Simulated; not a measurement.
# Al6Ni4La2, PBE: a self-consistent calculation at fixed positions

Program: an electronic-structure code (development build), plane waves with its own PAW datasets. The cell is strained, with displaced atoms. It was generated, and needn't be a real material.

## Input

Lengths are in Å, energies in eV and positions fractional. Keys for the starting density, mixing and convergence are left out.

```yaml
crystal:
  lattice:
    - [4.97056, 3.848707, -0.003403]
    - [4.948181, -3.819646, -0.007961]
    - [0.005739, -0.002989, -5.019764]
  atoms:
    - { symbol: Al, position: [0.480389, 0.972742, 0.738961] }
    - { symbol: Al, position: [0.522161, 0.055844, 0.238771] }
    - { symbol: Al, position: [0.915585, 0.487564, 0.220796] }
    - { symbol: Al, position: [0.050676, 0.5498, 0.744163] }
    - { symbol: Ni, position: [0.207364, 0.198172, 0.9896] }
    - { symbol: Ni, position: [0.800967, 0.799783, 0.469296] }
    - { symbol: Ni, position: [0.766273, 0.80802, 0.008309] }
    - { symbol: Ni, position: [0.250551, 0.175174, 0.487434] }
    - { symbol: Al, position: [0.079973, 0.933195, 0.764371] }
    - { symbol: Al, position: [0.930194, 0.067877, 0.292263] }
    - { symbol: La, position: [0.664484, 0.336135, 0.774874] }
    - { symbol: La, position: [0.34681, 0.626498, 0.251095] }
kpoints:
  mp_grid: { grid: [3, 3, 4], shift: [0.5, 0.0, 0.5] }
magnetization:
  spin_polarized: false
scf:
  occupations: { method: fermi_dirac, width: 0.0289 }
  lower_state_search: "off"
hamiltonian:
  pseudopotentials: { kind: paw }
  xc: pbe
basis:
  ecutwfc: 420
```

## Result

- Free energy: -39088.7729 eV per cell, -3257.3977 eV per atom (its zero depends on the PAW datasets)
- Energy extrapolated to zero smearing: -39088.7634 eV per cell
- Valence electrons: 112
- k-points at the start of the run: 18
- Spin: not polarised

Electrons near each atom are the smooth valence density's integral over a sphere (radii in Å: Al 1.40, Ni 1.38, La 1.40). The spheres may overlap, only waves up to 11 Å⁻¹ are summed, and the values aren't ionic charges.

| Atom | Electrons |
|---|---|
| Al 1 | 2.95 |
| Al 2 | 3.00 |
| Al 3 | 2.56 |
| Al 4 | 2.46 |
| Ni 5 | 18.08 |
| Ni 6 | 18.20 |
| Ni 7 | 18.19 |
| Ni 8 | 18.18 |
| Al 9 | 2.50 |
| Al 10 | 2.52 |
| La 11 | 8.36 |
| La 12 | 8.28 |

Long-wave Fourier components of the smooth valence density, as its integral over the cell times exp(-iG·r), in electrons:

| h k l | d, Å | Re | Im |
|---|---|---|---|
| 1 0 0 | 6.084 | 5.64 | 0.32 |
| 0 1 0 | 6.050 | 17.7 | -0.33 |
| 0 0 1 | 5.020 | 1.37 | -4.18 |
| 1 1 0 | 4.959 | -43.3 | 1.96 |
| 1 0 1 | 3.873 | -3.58 | 2.04 |
| 1 0 -1 | 3.871 | 4.44 | 2.47 |
| 0 1 1 | 3.868 | 8.37 | -1.74 |
| 0 1 -1 | 3.859 | -12.4 | -1.41 |
| 1 -1 0 | 3.834 | 51.3 | -4.19 |
| 1 1 1 | 3.532 | 2.56 | -0.48 |
| 1 1 -1 | 3.524 | -2.67 | -6.83 |
| 1 -1 -1 | 3.049 | -6.94 | 13.1 |
| 1 -1 1 | 3.045 | 8.58 | 3.75 |
| 2 1 0 | 3.042 | -37.4 | 1.32 |

This state isn't known to be the ground state.
